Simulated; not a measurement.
# S3Pr, r2SCAN: a self-consistent calculation at fixed positions

Program: an electronic-structure code (development build), plane waves with its own PAW datasets. The cell is a known structure type with other elements put in, then strained and with its atoms displaced. It was generated, and needn't be a real material.

## Input

Lengths are in Å, energies in eV and positions fractional. Keys for the starting density, mixing and convergence are left out.

```yaml
crystal:
  lattice:
    - [4.659433, 0.079872, -0.09226]
    - [0.079872, 4.374941, -0.019324]
    - [-0.09226, -0.019324, 4.342897]
  atoms:
    - { symbol: S, position: [0.994635, 0.458427, 0.447597] }
    - { symbol: S, position: [0.488616, 0.957153, 0.466882] }
    - { symbol: S, position: [0.422293, 0.464467, 0.003012] }
    - { symbol: Pr, position: [0.92691, 0.063638, 0.014884] }
kpoints:
  mp_grid: { grid: [4, 4, 4], shift: [0.5, 0.5, 0.5] }
magnetization:
  spin_polarized: false
scf:
  occupations: { method: gaussian, width: 0.0222 }
  lower_state_search: standard
hamiltonian:
  pseudopotentials: { kind: paw }
  xc: r2scan
basis:
  ecutwfc: 500
```

## Result

- Free energy: -9667.9629 eV per cell, -2416.9907 eV per atom (its zero depends on the PAW datasets)
- Energy extrapolated to zero smearing: -9667.9610 eV per cell
- Valence electrons: 31
- k-points at the start of the run: 32
- Spin: not polarised

Electrons near each atom are the smooth valence density's integral over a sphere (radii in Å: S 1.32, Pr 1.40). The spheres may overlap, only waves up to 11 Å⁻¹ are summed, and the values aren't ionic charges.

| Atom | Electrons |
|---|---|
| S 1 | 5.22 |
| S 2 | 5.07 |
| S 3 | 5.09 |
| Pr 4 | 10.32 |

Long-wave Fourier components of the smooth valence density, as its integral over the cell times exp(-iG·r), in electrons:

| h k l | d, Å | Re | Im |
|---|---|---|---|
| 1 0 0 | 4.654 | 3.97 | 1.73 |
| 0 1 0 | 4.373 | 3.60 | -4.22 |
| 0 0 1 | 4.340 | 4.37 | -3.06 |
| 1 1 0 | 3.244 | 2.74 | 0.35 |
| 1 0 -1 | 3.241 | 2.64 | 2.31 |
| 1 -1 0 | 3.132 | 0.94 | 6.43 |
| 1 0 1 | 3.111 | 3.04 | 0.48 |
| 0 1 -1 | 3.092 | 2.87 | -2.78 |
| 0 1 1 | 3.068 | 2.15 | -3.09 |
| 1 1 -1 | 2.642 | 10.0 | 2.22 |
| 1 -1 -1 | 2.567 | 7.56 | 2.28 |
| 1 1 1 | 2.557 | 8.69 | 3.08 |
| 1 -1 1 | 2.514 | 8.24 | 3.55 |
| 2 0 0 | 2.327 | 5.73 | 4.23 |

This state isn't known to be the ground state.
